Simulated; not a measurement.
# Ba6Cl4Ge4, a composed functional: a self-consistent calculation at fixed positions

Program: an electronic-structure code (development build), plane waves with its own PAW datasets. The cell is a slab in vacuum. It was generated, and needn't be a real material.

## Input

Lengths are in Å, energies in eV and positions fractional. Keys for the starting density, mixing and convergence are left out.

```yaml
crystal:
  lattice:
    - [4.245123, 0.0, 0.0]
    - [0.038817, 17.33045, 0.0]
    - [0.0, 0.0, 21.48233544]
  atoms:
    - { symbol: Ba, position: [0.740227, 0.099639, 0.51839587] }
    - { symbol: Ba, position: [0.251627, 0.252204, 0.4111531] }
    - { symbol: Cl, position: [0.748157, 0.377679, 0.39567393] }
    - { symbol: Cl, position: [0.253103, 0.969959, 0.5298075] }
    - { symbol: Cl, position: [0.753321, 0.264881, 0.51064278] }
    - { symbol: Cl, position: [0.260791, 0.083285, 0.41405591] }
    - { symbol: Ge, position: [0.75899, 0.372006, 0.48643115] }
    - { symbol: Ge, position: [0.252449, 0.977422, 0.44093696] }
    - { symbol: Ge, position: [0.755018, 0.664564, 0.43137974] }
    - { symbol: Ge, position: [0.250526, 0.683429, 0.49821201] }
    - { symbol: Ba, position: [0.756788, 0.546563, 0.58963414] }
    - { symbol: Ba, position: [0.258597, 0.288165, 0.60432607] }
    - { symbol: Ba, position: [0.755054, 0.854451, 0.5343561] }
    - { symbol: Ba, position: [0.247642, 0.493221, 0.39624503] }
kpoints:
  mp_grid: { grid: [4, 1, 1], shift: [0.5, 0.0, 0.0] }
magnetization:
  spin_polarized: false
scf:
  occupations: { method: fermi_dirac }
  lower_state_search: "off"
hamiltonian:
  pseudopotentials: { kind: paw }
  xc: { exchange: r2scan, correlation: pbe }
efield:
  axis: 3
  dipole_correction: true
  amplitude: -0.159
basis:
  ecutwfc: 500
```

## Result

- Free energy: -57327.2121 eV per cell, -4094.8009 eV per atom (its zero depends on the PAW datasets)
- Energy extrapolated to zero smearing: -57327.0585 eV per cell
- Valence electrons: 144
- k-points at the start of the run: 2
- Spin: not polarised

Electrons near each atom are the smooth valence density's integral over a sphere (radii in Å: Ba 1.40, Cl 1.28, Ge 1.40). The spheres may overlap, only waves up to 11 Å⁻¹ are summed, and the values aren't ionic charges.

| Atom | Electrons |
|---|---|
| Ba 1 | 7.46 |
| Ba 2 | 7.48 |
| Cl 3 | 6.65 |
| Cl 4 | 6.69 |
| Cl 5 | 6.71 |
| Cl 6 | 6.61 |
| Ge 7 | 14.03 |
| Ge 8 | 14.06 |
| Ge 9 | 12.73 |
| Ge 10 | 12.78 |
| Ba 11 | 7.31 |
| Ba 12 | 7.39 |
| Ba 13 | 7.38 |
| Ba 14 | 7.39 |

Long-wave Fourier components of the smooth valence density, as its integral over the cell times exp(-iG·r), in electrons:

| h k l | d, Å | Re | Im |
|---|---|---|---|
| 0 0 1 | 21.482 | -130 | -14.8 |
| 0 1 0 | 17.330 | -9.01 | -11.7 |
| 0 1 1 | 13.488 | 4.33 | 9.75 |
| 0 1 -1 | 13.488 | 6.73 | 6.62 |
| 0 0 2 | 10.741 | 92.9 | 25.2 |
| 0 1 2 | 9.130 | 4.26 | -2.53 |
| 0 1 -2 | 9.130 | 0.71 | 2.32 |
| 0 2 0 | 8.665 | -0.02 | -0.01 |
| 0 2 1 | 8.036 | -1.11 | -4.09 |
| 0 2 -1 | 8.036 | 2.81 | 4.56 |
| 0 0 3 | 7.161 | -49.8 | -28.1 |
| 0 2 2 | 6.744 | 0.88 | 6.15 |
| 0 2 -2 | 6.744 | -6.96 | -7.03 |
| 0 1 3 | 6.618 | -11.0 | -5.12 |

This state isn't known to be the ground state.
